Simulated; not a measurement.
# Co2MnNi, PBE: a self-consistent calculation at fixed positions

Program: an electronic-structure code (development build), plane waves with its own PAW datasets. The cell is a known structure type with other elements put in, at an estimated volume, with no exact symmetry. It was generated, and needn't be a real material.

## Input

Lengths are in Å, energies in eV and positions fractional. Keys for the starting density, mixing and convergence are left out.

```yaml
crystal:
  lattice:
    - [3.48935882, 0.01302584, 0.02968287]
    - [-0.07965117, 3.62945849, 0.11774439]
    - [-0.02197874, 0.04123907, 3.63763703]
  atoms:
    - { symbol: Co, position: [0.995742635, 0.001007622, 0.001173247], spin: 2.52, spin_axis: [0.0, 0.0, 1.0] }
    - { symbol: Co, position: [0.004473766, 0.503736177, 0.499465622], spin: 2.52, spin_axis: [0.86603, 0.0, 0.5] }
    - { symbol: Mn, position: [0.511381015, 0.999542156, 0.495943707], spin: 3.78, spin_axis: [0.86603, 0.0, -0.5] }
    - { symbol: Ni, position: [0.507445544, 0.5098393, 0.9852977], spin: 1.68, spin_axis: [0.0, 0.0, -1.0] }
kpoints:
  mp_grid: { grid: [5, 5, 5], shift: [0.5, 0.5, 0.5] }
magnetization:
  noncollinear: true
  spin_orbit: false
scf:
  occupations: { method: gaussian, width: 0.1582 }
hamiltonian:
  pseudopotentials: { kind: paw }
  xc: pbe
basis:
  ecutwfc: 420
```

## Result

The moments were held by a constraint that the input above leaves out: spin_locking {"lock_directions": true}.

- Free energy: -19990.5668 eV per cell, -4997.6417 eV per atom (its zero depends on the PAW datasets)
- Energy extrapolated to zero smearing: -19990.5264 eV per cell
- Valence electrons: 67
- k-points at the start of the run: 63
- Spin: spinor wavefunctions
- Total spin moment of the cell: about (3.1, 0.0, 0.0) μB

Electrons near each atom are the smooth valence density's integral over a sphere (radii in Å: Co 1.39, Mn 1.40, Ni 1.38). The spheres may overlap, only waves up to 11 Å⁻¹ are summed, and the values aren't ionic charges. The spin moments are the program's own, under a smooth weight round each atom that overlaps its neighbours', so an atom can show some of a neighbour's spin and they needn't add up to the total.

| Atom | Electrons | Spin moment (x, y, z), μB |
|---|---|---|
| Co 1 | 16.94 | 0.02, 0.00, 0.90 |
| Co 2 | 16.95 | 0.78, 0.00, 0.42 |
| Mn 3 | 14.79 | 2.22, 0.00, -1.28 |
| Ni 4 | 17.98 | 0.02, 0.00, -0.01 |

Long-wave Fourier components of the smooth valence density, as its integral over the cell times exp(-iG·r), in electrons:

| h k l | d, Å | Re | Im |
|---|---|---|---|
| 0 0 1 | 3.634 | 3.17 | 0.92 |
| 0 1 0 | 3.628 | -3.22 | 1.19 |
| 1 0 0 | 3.489 | 1.23 | 1.48 |
| 0 1 1 | 2.626 | 1.20 | -1.06 |
| 1 -1 0 | 2.538 | 3.19 | 1.31 |
| 1 0 1 | 2.521 | -3.17 | -0.49 |
| 0 1 -1 | 2.513 | 1.34 | 1.81 |
| 1 0 -1 | 2.513 | -3.10 | 1.57 |
| 1 1 0 | 2.492 | 3.13 | 0.11 |
| 1 -1 -1 | 2.109 | 38.5 | -1.30 |
| 1 1 1 | 2.087 | 38.3 | -0.86 |
| 1 -1 1 | 2.054 | 37.7 | 1.01 |
| 1 1 -1 | 2.025 | 37.0 | -3.07 |
| 0 0 2 | 1.817 | 33.6 | 2.03 |
